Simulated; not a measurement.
# Tl4Pd2Sr2, r2SCAN: a self-consistent calculation at fixed positions

Program: an electronic-structure code (development build), plane waves with its own PAW datasets. The cell is strained, with displaced atoms. It was generated, and needn't be a real material.

## Input

Lengths are in Å, energies in eV and positions fractional. Keys for the starting density, mixing and convergence are left out.

```yaml
crystal:
  lattice:
    - [4.439066, -0.000704, 0.02836]
    - [2.220395, -5.427448, 0.058565]
    - [-0.051396, 0.065707, -7.927282]
  atoms:
    - { symbol: Tl, position: [0.153163, 0.692308, 0.468623] }
    - { symbol: Tl, position: [0.921464, 0.287223, 0.957823] }
    - { symbol: Tl, position: [0.826524, 0.319175, 0.552097] }
    - { symbol: Tl, position: [0.144303, 0.671947, 0.043175] }
    - { symbol: Pd, position: [0.271207, 0.432254, 0.736667] }
    - { symbol: Pd, position: [0.719119, 0.562517, 0.274286] }
    - { symbol: Sr, position: [0.472267, 0.142448, 0.311032] }
    - { symbol: Sr, position: [0.590685, 0.839157, 0.73424] }
kpoints:
  mp_grid: { grid: [5, 4, 3], shift: [0.0, 0.5, 0.0] }
magnetization:
  spin_polarized: false
scf:
  occupations: { method: fermi_dirac }
  lower_state_search: "off"
hamiltonian:
  pseudopotentials: { kind: paw }
  xc: r2scan
basis:
  ecutwfc: 500
```

## Result

- Free energy: -66918.2707 eV per cell, -8364.7838 eV per atom (its zero depends on the PAW datasets)
- Energy extrapolated to zero smearing: -66918.2097 eV per cell
- Valence electrons: 108
- k-points at the start of the run: 30
- Spin: not polarised

Electrons near each atom are the smooth valence density's integral over a sphere (radii in Å: Tl 1.40, Pd 1.40, Sr 1.40). The spheres may overlap, only waves up to 11 Å⁻¹ are summed, and the values aren't ionic charges.

| Atom | Electrons |
|---|---|
| Tl 1 | 11.56 |
| Tl 2 | 11.39 |
| Tl 3 | 11.60 |
| Tl 4 | 11.40 |
| Pd 5 | 17.54 |
| Pd 6 | 17.43 |
| Sr 7 | 8.11 |
| Sr 8 | 8.10 |

Long-wave Fourier components of the smooth valence density, as its integral over the cell times exp(-iG·r), in electrons:

| h k l | d, Å | Re | Im |
|---|---|---|---|
| 0 0 1 | 7.926 | -8.06 | 2.12 |
| 0 1 0 | 5.426 | -35.7 | -0.63 |
| 0 1 -1 | 4.512 | -8.52 | -0.09 |
| 0 1 1 | 4.444 | 12.4 | -0.62 |
| 1 1 0 | 4.109 | -0.44 | 0.97 |
| 1 0 0 | 4.108 | 7.06 | -0.09 |
| 0 0 2 | 3.963 | -6.96 | 2.82 |
| 1 1 -1 | 3.675 | 11.0 | 0.86 |
| 1 0 -1 | 3.656 | -8.97 | -5.72 |
| 1 0 1 | 3.639 | 22.5 | -1.57 |
| 1 1 1 | 3.621 | -13.5 | -3.18 |
| 0 1 -2 | 3.226 | 6.26 | -2.33 |
| 0 1 2 | 3.176 | 9.29 | 1.50 |
| 1 1 -2 | 2.879 | 18.2 | 3.41 |

This state isn't known to be the ground state.
